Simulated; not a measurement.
# Bi2Cd2Cl2S4, a composed functional: a self-consistent calculation at fixed positions

Program: an electronic-structure code (development build), plane waves with its own PAW datasets. The cell is a known structure type with other elements put in, at an estimated volume. It was generated, and needn't be a real material.

## Input

Lengths are in Å, energies in eV and positions fractional. Keys for the starting density, mixing and convergence are left out.

```yaml
crystal:
  lattice:
    - [0.0, 4.022301, 0.0]
    - [6.50516, -2.011151, 0.0]
    - [0.17943, 0.0, -9.606934]
  atoms:
    - { symbol: Bi, position: [0.28313, 0.56626, 0.30409] }
    - { symbol: Bi, position: [0.71687, 0.43374, 0.69591] }
    - { symbol: Cd, position: [0.0, 0.0, 0.5] }
    - { symbol: Cd, position: [0.0, 0.0, 0.0] }
    - { symbol: Cl, position: [0.63792, 0.27584, 0.0724] }
    - { symbol: Cl, position: [0.36208, 0.72416, 0.9276] }
    - { symbol: S, position: [0.9196, 0.8392, 0.2559] }
    - { symbol: S, position: [0.0804, 0.1608, 0.7441] }
    - { symbol: S, position: [0.3567, 0.7134, 0.5534] }
    - { symbol: S, position: [0.6433, 0.2866, 0.4466] }
kpoints:
  mp_grid: { grid: [3, 2, 1], shift: [0, 0, 0] }
magnetization:
  spin_polarized: false
scf:
  occupations: { method: fermi_dirac }
hamiltonian:
  pseudopotentials: { kind: paw }
  xc: { preset: r2scan0, exx: 0.324 }
basis:
  ecutwfc: 500
```

## Result

The hybrid ran on the mesh above. Its free energy and density were then corrected to a 5×3×2 mesh, by adding the change that an r2SCAN run showed between the two meshes.

- Free energy: -47147.7566 eV per cell, -4714.7757 eV per atom (its zero depends on the PAW datasets)
- Valence electrons: 108
- k-points at the start of the run: 4
- Spin: not polarised

Electrons near each atom are the smooth valence density's integral over a sphere (radii in Å: Bi 1.40, Cd 1.40, Cl 1.28, S 1.32). The spheres may overlap, only waves up to 11 Å⁻¹ are summed, and the values aren't ionic charges.

| Atom | Electrons |
|---|---|
| Bi 1 | 12.57 |
| Bi 2 | 12.57 |
| Cd 3 | 18.60 |
| Cd 4 | 18.46 |
| Cl 5 | 6.20 |
| Cl 6 | 6.20 |
| S 7 | 5.34 |
| S 8 | 5.34 |
| S 9 | 5.32 |
| S 10 | 5.32 |

Long-wave Fourier components of the smooth valence density, as its integral over the cell times exp(-iG·r), in electrons:

| h k l | d, Å | Re | Im |
|---|---|---|---|
| 0 0 1 | 9.607 | -8.25 | 0.00 |
| 0 1 0 | 6.504 | 14.1 | 0.00 |
| 0 1 1 | 5.433 | 16.2 | 0.00 |
| 0 1 -1 | 5.340 | -1.61 | 0.00 |
| 0 0 2 | 4.803 | 21.0 | 0.00 |
| 0 1 2 | 3.899 | 30.2 | 0.00 |
| 1 -1 0 | 3.843 | 22.5 | 0.00 |
| 1 0 0 | 3.843 | 22.5 | 0.00 |
| 0 1 -2 | 3.830 | 46.4 | 0.00 |
| 1 0 1 | 3.575 | -9.02 | 0.00 |
| 1 -1 -1 | 3.575 | -9.03 | 0.00 |
| 1 -1 1 | 3.561 | 8.79 | 0.00 |
| 1 0 -1 | 3.561 | 8.79 | 0.00 |
| 0 2 0 | 3.252 | 24.2 | 0.00 |

This state isn't known to be the ground state.
